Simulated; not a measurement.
# YC2, PBE: a self-consistent calculation at fixed positions

Program: an electronic-structure code (development build), plane waves with its own PAW datasets. The cell matches entry 1532420 of the Crystallography Open Database, at 1.011 times its volume per atom.

## Input

Lengths are in Å, energies in eV and positions fractional. Keys for the starting density, mixing and convergence are left out.

```yaml
crystal:
  lattice:
    - [0.0, 3.690179, 0.0]
    - [3.690179, 0.0, 0.0]
    - [1.84509, 1.84509, -3.105106]
  atoms:
    - { symbol: "Y", position: [0.0, 0.0, 0.0] }
    - { symbol: C, position: [0.3951, 0.3951, 0.2098] }
    - { symbol: C, position: [0.6049, 0.6049, 0.7902] }
kpoints:
  mp_grid: { grid: [6, 6, 6], shift: [0.0, 0.0, 0.0] }
magnetization:
  spin_polarized: false
scf:
  occupations: { method: fermi_dirac }
  lower_state_search: "off"
hamiltonian:
  pseudopotentials: { kind: paw }
  xc: pbe
basis:
  ecutwfc: 420
```

## Result

- Free energy: -4351.1877 eV per cell, -1450.3959 eV per atom (its zero depends on the PAW datasets)
- Energy extrapolated to zero smearing: -4351.1681 eV per cell
- Valence electrons: 19
- k-points at the start of the run: 30
- Spin: not polarised

Electrons near each atom are the smooth valence density's integral over a sphere (radii in Å: Y 1.40, C 1.06). The spheres may overlap, only waves up to 11 Å⁻¹ are summed, and the values aren't ionic charges.

| Atom | Electrons |
|---|---|
| Y 1 | 8.91 |
| C 2 | 4.22 |
| C 3 | 4.22 |

Long-wave Fourier components of the smooth valence density, as its integral over the cell times exp(-iG·r), in electrons:

| h k l | d, Å | Re | Im |
|---|---|---|---|
| 0 1 1 | 3.172 | 1.64 | 0.00 |
| 1 0 1 | 3.172 | 1.64 | 0.00 |
| 0 1 0 | 3.172 | 1.64 | 0.00 |
| 1 0 0 | 3.172 | 1.64 | 0.00 |
| 0 0 1 | 3.105 | 6.40 | 0.00 |
| 1 1 1 | 2.609 | 8.53 | 0.00 |
| 1 -1 0 | 2.609 | 8.53 | 0.00 |
| 1 1 2 | 1.998 | 3.44 | 0.00 |
| 1 1 0 | 1.998 | 3.44 | 0.00 |
| 1 -1 1 | 1.998 | 3.44 | 0.00 |
| 1 -1 -1 | 1.998 | 3.44 | 0.00 |
| 0 2 1 | 1.845 | 4.40 | 0.00 |
| 2 0 1 | 1.845 | 4.40 | 0.00 |
| 0 1 2 | 1.805 | 2.86 | 0.00 |

This state isn't known to be the ground state.
